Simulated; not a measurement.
# Ru3In3Li3, r2SCAN: a self-consistent calculation at fixed positions

Program: an electronic-structure code (development build), plane waves with its own PAW datasets. The cell is a known structure type with other elements put in, then strained and with its atoms displaced. It was generated, and needn't be a real material.

## Input

Lengths are in Å, energies in eV and positions fractional. Keys for the starting density, mixing and convergence are left out.

```yaml
crystal:
  lattice:
    - [6.846078, -0.082788, -0.057563]
    - [-3.494735, 6.004833, 0.012235]
    - [-0.030217, -0.010029, 3.64216]
  atoms:
    - { symbol: Ru, position: [0.336659, 0.664302, 0.987336] }
    - { symbol: Ru, position: [0.657342, 0.351029, 0.999423] }
    - { symbol: Ru, position: [0.000561, 0.985091, 0.511059] }
    - { symbol: In, position: [0.247527, 0.986598, 0.977872] }
    - { symbol: In, position: [0.731091, 0.75721, 0.015265] }
    - { symbol: In, position: [0.989355, 0.221177, 0.039513] }
    - { symbol: Li, position: [0.577995, 0.996726, 0.542917] }
    - { symbol: Li, position: [0.410865, 0.409923, 0.514888] }
    - { symbol: Li, position: [0.000497, 0.589069, 0.508759] }
kpoints:
  mp_grid: { grid: [3, 3, 5], shift: [0.5, 0.0, 0.0] }
magnetization:
  spin_polarized: false
scf:
  occupations: { method: fermi_dirac }
  lower_state_search: "off"
hamiltonian:
  pseudopotentials: { kind: paw }
  xc: r2scan
basis:
  ecutwfc: 500
```

## Result

- Free energy: -35118.2034 eV per cell, -3902.0226 eV per atom (its zero depends on the PAW datasets)
- Energy extrapolated to zero smearing: -35118.1033 eV per cell
- Valence electrons: 96
- k-points at the start of the run: 23
- Spin: not polarised

Electrons near each atom are the smooth valence density's integral over a sphere (radii in Å: Ru 1.40, In 1.40, Li 1.40). The spheres may overlap, only waves up to 11 Å⁻¹ are summed, and the values aren't ionic charges.

| Atom | Electrons |
|---|---|
| Ru 1 | 15.13 |
| Ru 2 | 15.01 |
| Ru 3 | 15.77 |
| In 4 | 11.90 |
| In 5 | 12.00 |
| In 6 | 11.82 |
| Li 7 | 2.86 |
| Li 8 | 2.91 |
| Li 9 | 2.83 |

Long-wave Fourier components of the smooth valence density, as its integral over the cell times exp(-iG·r), in electrons:

| h k l | d, Å | Re | Im |
|---|---|---|---|
| 1 -1 0 | 5.999 | 12.1 | -0.47 |
| 0 1 0 | 5.962 | 10.2 | 3.21 |
| 1 0 0 | 5.875 | 7.03 | 0.16 |
| 0 0 1 | 3.642 | 31.0 | 0.83 |
| 1 -2 0 | 3.474 | 22.0 | -9.91 |
| 2 -1 0 | 3.422 | 19.5 | 13.9 |
| 1 1 0 | 3.402 | 24.2 | -13.0 |
| 1 -1 -1 | 3.129 | -11.3 | 2.69 |
| 1 0 -1 | 3.119 | -15.3 | 2.55 |
| 0 1 -1 | 3.116 | -8.41 | -0.70 |
| 0 1 1 | 3.100 | -12.2 | 1.77 |
| 1 -1 1 | 3.097 | -6.54 | 0.52 |
| 1 0 1 | 3.071 | -10.2 | -1.53 |
| 2 -2 0 | 2.999 | -7.24 | 1.64 |

This state isn't known to be the ground state.
